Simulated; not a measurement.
# Tb2Rb10, PBE: a self-consistent calculation at fixed positions

Program: an electronic-structure code (development build), plane waves with its own PAW datasets. The cell is a known structure type with other elements put in, at an estimated volume. It was generated, and needn't be a real material.

## Input

Lengths are in Å, energies in eV and positions fractional. Keys for the starting density, mixing and convergence are left out.

```yaml
crystal:
  lattice:
    - [4.64865341, 4.64865341, 9.29730683]
    - [9.29730683, 4.64865341, 4.64865341]
    - [4.64865341, 9.29730683, 4.64865341]
  atoms:
    - { symbol: Tb, position: [0.0, 0.0, 0.0], spin: 6.0 }
    - { symbol: Tb, position: [0.5, 0.5, 0.5], spin: -6.0 }
    - { symbol: Rb, position: [0.3125, 0.3125, 0.3125] }
    - { symbol: Rb, position: [0.8125, 0.8125, 0.8125] }
    - { symbol: Rb, position: [0.0625, 0.5625, 0.0625] }
    - { symbol: Rb, position: [0.5625, 0.0625, 0.5625] }
    - { symbol: Rb, position: [0.0625, 0.5625, 0.5625] }
    - { symbol: Rb, position: [0.5625, 0.0625, 0.0625] }
    - { symbol: Rb, position: [0.0625, 0.0625, 0.5625] }
    - { symbol: Rb, position: [0.5625, 0.5625, 0.0625] }
    - { symbol: Rb, position: [0.125, 0.125, 0.125] }
    - { symbol: Rb, position: [0.625, 0.625, 0.625] }
kpoints:
  mp_grid: { grid: [3, 3, 3], shift: [0.5, 0.5, 0.5] }
magnetization:
  spin_polarized: true
scf:
  occupations: { method: methfessel_paxton, width: 0.072 }
hamiltonian:
  pseudopotentials: { kind: paw }
  xc: pbe
basis:
  ecutwfc: 420
```

## Result

- Free energy: -52545.1668 eV per cell, -4378.7639 eV per atom (its zero depends on the PAW datasets)
- Energy extrapolated to zero smearing: -52545.1622 eV per cell
- Valence electrons: 128
- k-points at the start of the run: 14 (the crystal's symmetry wasn't imposed)
- Spin: collinear
- Total spin moment of the cell: about -0.2 μB

Electrons near each atom are the smooth valence density's integral over a sphere (radii in Å: Tb 1.40, Rb 1.40). The spheres may overlap, only waves up to 11 Å⁻¹ are summed, and the values aren't ionic charges. The spin moments are the program's own, from other spheres that don't overlap.

| Atom | Electrons | Spin moment, μB |
|---|---|---|
| Tb 1 | 16.80 | 6.44 |
| Tb 2 | 16.81 | -6.50 |
| Rb 3 | 7.58 | 0.07 |
| Rb 4 | 7.58 | -0.08 |
| Rb 5 | 7.58 | -0.02 |
| Rb 6 | 7.58 | 0.01 |
| Rb 7 | 7.58 | 0.01 |
| Rb 8 | 7.58 | -0.02 |
| Rb 9 | 7.58 | -0.02 |
| Rb 10 | 7.58 | 0.01 |
| Rb 11 | 7.52 | -0.04 |
| Rb 12 | 7.52 | 0.03 |

Long-wave Fourier components of the smooth valence density, as its integral over the cell times exp(-iG·r), in electrons:

| h k l | d, Å | Re | Im |
|---|---|---|---|
| 0 1 1 | 5.368 | 12.8 | 5.41 |
| 1 1 0 | 5.368 | 12.8 | 5.42 |
| 1 0 1 | 5.368 | 12.8 | 5.41 |
| 2 2 2 | 5.368 | 12.7 | -5.44 |
| 1 2 1 | 4.649 | 17.4 | 0.03 |
| 2 1 1 | 4.649 | 17.4 | 0.03 |
| 1 1 2 | 4.649 | 17.4 | 0.03 |
| 1 0 -1 | 3.287 | 33.7 | 0.00 |
| 0 1 -1 | 3.287 | 33.7 | 0.00 |
| 1 -1 0 | 3.287 | 33.7 | 0.00 |
| 3 3 2 | 3.287 | 33.7 | 0.00 |
| 2 3 3 | 3.287 | 33.7 | 0.00 |
| 3 2 3 | 3.287 | 33.7 | 0.00 |
| 0 0 2 | 2.803 | 32.4 | -18.1 |

This state isn't known to be the ground state. An open f shell has many self-consistent states, and a run often ends in a higher one.
